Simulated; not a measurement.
# Na2H6BO6, PBE: a self-consistent calculation at fixed positions

Program: an electronic-structure code (development build), plane waves with its own PAW datasets. The cell is a known structure type with other elements put in, at an estimated volume. It was generated, and needn't be a real material.

## Input

Lengths are in Å, energies in eV and positions fractional. Keys for the starting density, mixing and convergence are left out.

```yaml
crystal:
  lattice:
    - [2.844973, 1.64255, 4.522824]
    - [-2.844973, 1.64255, 4.522824]
    - [0.0, -3.285091, 4.522824]
  atoms:
    - { symbol: Na, position: [0.3322, 0.3322, 0.3322] }
    - { symbol: Na, position: [0.6678, 0.6678, 0.6678] }
    - { symbol: H, position: [0.410708, 0.174656, 0.858802] }
    - { symbol: H, position: [0.858802, 0.410708, 0.174656] }
    - { symbol: H, position: [0.174656, 0.858802, 0.410708] }
    - { symbol: H, position: [0.589292, 0.825344, 0.141198] }
    - { symbol: H, position: [0.141198, 0.589292, 0.825344] }
    - { symbol: H, position: [0.825344, 0.141198, 0.589292] }
    - { symbol: B, position: [0.0, 0.0, 0.0] }
    - { symbol: O, position: [0.3692, 0.0837, 0.7886] }
    - { symbol: O, position: [0.7886, 0.3692, 0.0837] }
    - { symbol: O, position: [0.0837, 0.7886, 0.3692] }
    - { symbol: O, position: [0.6308, 0.9163, 0.2114] }
    - { symbol: O, position: [0.2114, 0.6308, 0.9163] }
    - { symbol: O, position: [0.9163, 0.2114, 0.6308] }
kpoints:
  mp_grid: { grid: [4, 4, 4], shift: [0.5, 0.5, 0.5] }
magnetization:
  spin_polarized: false
scf:
  occupations: { method: fermi_dirac, width: 0.0467 }
  lower_state_search: "off"
hamiltonian:
  pseudopotentials: { kind: paw }
  xc: pbe
basis:
  ecutwfc: 420
```

## Result

- Free energy: -6626.4251 eV per cell, -441.7617 eV per atom (its zero depends on the PAW datasets)
- Energy extrapolated to zero smearing: -6626.3941 eV per cell
- Valence electrons: 63
- k-points at the start of the run: 12
- Spin: not polarised

Electrons near each atom are the smooth valence density's integral over a sphere (radii in Å: Na 1.40, H 0.66, B 1.15, O 0.95). The spheres may overlap, only waves up to 11 Å⁻¹ are summed, and the values aren't ionic charges.

| Atom | Electrons |
|---|---|
| Na 1 | 8.55 |
| Na 2 | 8.55 |
| H 3 | 1.17 |
| H 4 | 1.17 |
| H 5 | 1.17 |
| H 6 | 1.17 |
| H 7 | 1.17 |
| H 8 | 1.17 |
| B 9 | 2.08 |
| O 10 | 5.79 |
| O 11 | 5.79 |
| O 12 | 5.79 |
| O 13 | 5.79 |
| O 14 | 5.79 |
| O 15 | 5.79 |

Long-wave Fourier components of the smooth valence density, as its integral over the cell times exp(-iG·r), in electrons:

| h k l | d, Å | Re | Im |
|---|---|---|---|
| 1 0 0 | 4.632 | -0.87 | 0.00 |
| 0 0 1 | 4.632 | -0.87 | 0.00 |
| 0 1 0 | 4.632 | -0.87 | 0.00 |
| 1 1 1 | 4.523 | 15.0 | 0.00 |
| 1 0 1 | 3.987 | -3.11 | 0.00 |
| 1 1 0 | 3.987 | -3.11 | 0.00 |
| 0 1 1 | 3.987 | -3.11 | 0.00 |
| 0 1 -1 | 2.845 | 0.82 | 0.00 |
| 1 0 -1 | 2.845 | 0.82 | 0.00 |
| 1 -1 0 | 2.845 | 0.82 | 0.00 |
| 2 1 1 | 2.794 | -7.89 | 0.00 |
| 1 1 2 | 2.794 | -7.89 | 0.00 |
| 1 2 1 | 2.794 | -7.89 | 0.00 |
| 1 -1 1 | 2.424 | -10.1 | 0.00 |

This state isn't known to be the ground state.
